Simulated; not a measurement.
# Ca2Ti2O6, r2SCAN +U: a self-consistent calculation at fixed positions

Program: an electronic-structure code (development build), plane waves with its own PAW datasets. The cell matches entry 1011211 of the Crystallography Open Database, at 0.983 times its volume per atom.

## Input

Lengths are in Å, energies in eV and positions fractional. Keys for the starting density, mixing and convergence are left out.

```yaml
crystal:
  lattice:
    - [3.77345547, 0.0, 0.0]
    - [0.0, 7.54691094, 0.0]
    - [0.0, 0.0, 3.77345547]
  atoms:
    - { symbol: Ca, position: [0.0, 0.0, 0.0] }
    - { symbol: Ca, position: [0.0, 0.5, 0.0] }
    - { symbol: Ti, position: [0.5, 0.25, 0.5] }
    - { symbol: Ti, position: [0.5, 0.75, 0.5] }
    - { symbol: O, position: [0.5, 0.25, 0.0] }
    - { symbol: O, position: [0.5, 0.75, 0.0] }
    - { symbol: O, position: [0.0, 0.25, 0.5] }
    - { symbol: O, position: [0.0, 0.75, 0.5] }
    - { symbol: O, position: [0.5, 0.0, 0.5] }
    - { symbol: O, position: [0.5, 0.5, 0.5] }
kpoints:
  mp_grid: { grid: [5, 3, 5], shift: [0.0, 0.0, 0.0] }
magnetization:
  spin_polarized: true
scf:
  occupations: { method: fermi_dirac }
hamiltonian:
  pseudopotentials: { kind: paw }
  xc: r2scan
  hubbard:
    projectors: all-electron-ortho-atomic
    sites: [{ species: Ti, l: d, u_eff: 3.77 }]
basis:
  ecutwfc: 500
```

## Result

- Free energy: -12075.0262 eV per cell, -1207.5026 eV per atom (its zero depends on the PAW datasets)
- Energy extrapolated to zero smearing: -12075.0262 eV per cell
- Valence electrons: 80
- k-points at the start of the run: 12
- Spin: collinear, with every site's spin moment under 0.01 μB

Electrons near each atom are the smooth valence density's integral over a sphere (radii in Å: Ca 1.40, Ti 1.40, O 0.95). The spheres may overlap, only waves up to 11 Å⁻¹ are summed, and the values aren't ionic charges.

| Atom | Electrons |
|---|---|
| Ca 1 | 8.39 |
| Ca 2 | 8.39 |
| Ti 3 | 12.64 |
| Ti 4 | 12.64 |
| O 5 | 5.86 |
| O 6 | 5.86 |
| O 7 | 5.86 |
| O 8 | 5.86 |
| O 9 | 5.86 |
| O 10 | 5.86 |

Long-wave Fourier components of the smooth valence density, as its integral over the cell times exp(-iG·r), in electrons:

| h k l | d, Å | Re | Im |
|---|---|---|---|
| 0 0 1 | 3.773 | -13.6 | 0.00 |
| 0 2 0 | 3.773 | -13.6 | 0.00 |
| 1 0 0 | 3.773 | -13.6 | 0.00 |
| 0 2 1 | 2.668 | 14.5 | 0.00 |
| 0 2 -1 | 2.668 | 14.5 | 0.00 |
| 1 0 1 | 2.668 | 14.5 | 0.00 |
| 1 0 -1 | 2.668 | 14.5 | 0.00 |
| 1 2 0 | 2.668 | 14.5 | 0.00 |
| 1 -2 0 | 2.668 | 14.5 | 0.00 |
| 1 2 1 | 2.179 | 18.2 | 0.00 |
| 1 2 -1 | 2.179 | 18.2 | 0.00 |
| 1 -2 1 | 2.179 | 18.2 | 0.00 |
| 1 -2 -1 | 2.179 | 18.2 | 0.00 |
| 0 0 2 | 1.887 | 32.3 | 0.00 |

This state isn't known to be the ground state.
